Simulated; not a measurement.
# GdPb3, PBE: a self-consistent calculation at fixed positions

Program: an electronic-structure code (development build), plane waves with its own PAW datasets. The cell matches entry 1523856 of the Crystallography Open Database, at 1.021 times its volume per atom.

## Input

Lengths are in Å, energies in eV and positions fractional. Keys for the starting density, mixing and convergence are left out.

```yaml
crystal:
  lattice:
    - [4.861225, 0.0, 0.0]
    - [0.0, 4.861225, 0.0]
    - [0.0, 0.0, 4.861225]
  atoms:
    - { symbol: Gd, position: [0.0, 0.0, 0.0] }
    - { symbol: Pb, position: [0.0, 0.5, 0.5] }
    - { symbol: Pb, position: [0.5, 0.0, 0.5] }
    - { symbol: Pb, position: [0.5, 0.5, 0.0] }
kpoints:
  mp_grid: { grid: [4, 4, 4], shift: [0.5, 0.5, 0.5] }
magnetization:
  spin_polarized: false
scf:
  occupations: { method: fermi_dirac }
  lower_state_search: "off"
hamiltonian:
  pseudopotentials: { kind: paw }
  xc: pbe
basis:
  ecutwfc: 420
```

## Result

- Free energy: -45046.1465 eV per cell, -11261.5366 eV per atom (its zero depends on the PAW datasets)
- Energy extrapolated to zero smearing: -45045.7121 eV per cell
- Valence electrons: 60
- k-points at the start of the run: 4
- Spin: not polarised

Electrons near each atom are the smooth valence density's integral over a sphere (radii in Å: Gd 1.40, Pb 1.40). The spheres may overlap, only waves up to 11 Å⁻¹ are summed, and the values aren't ionic charges.

| Atom | Electrons |
|---|---|
| Gd 1 | 15.84 |
| Pb 2 | 12.05 |
| Pb 3 | 12.05 |
| Pb 4 | 12.05 |

Long-wave Fourier components of the smooth valence density, as its integral over the cell times exp(-iG·r), in electrons:

| h k l | d, Å | Re | Im |
|---|---|---|---|
| 0 0 1 | 4.861 | 3.45 | 0.00 |
| 0 1 0 | 4.861 | 3.45 | 0.00 |
| 1 0 0 | 4.861 | 3.45 | 0.00 |
| 0 1 1 | 3.437 | 3.12 | 0.00 |
| 0 1 -1 | 3.437 | 3.12 | 0.00 |
| 1 0 1 | 3.437 | 3.12 | 0.00 |
| 1 0 -1 | 3.437 | 3.12 | 0.00 |
| 1 1 0 | 3.437 | 3.12 | 0.00 |
| 1 -1 0 | 3.437 | 3.12 | 0.00 |
| 1 1 1 | 2.807 | 30.7 | 0.00 |
| 1 1 -1 | 2.807 | 30.7 | 0.00 |
| 1 -1 1 | 2.807 | 30.7 | 0.00 |
| 1 -1 -1 | 2.807 | 30.7 | 0.00 |
| 0 0 2 | 2.431 | 25.9 | 0.00 |

This state isn't known to be the ground state.
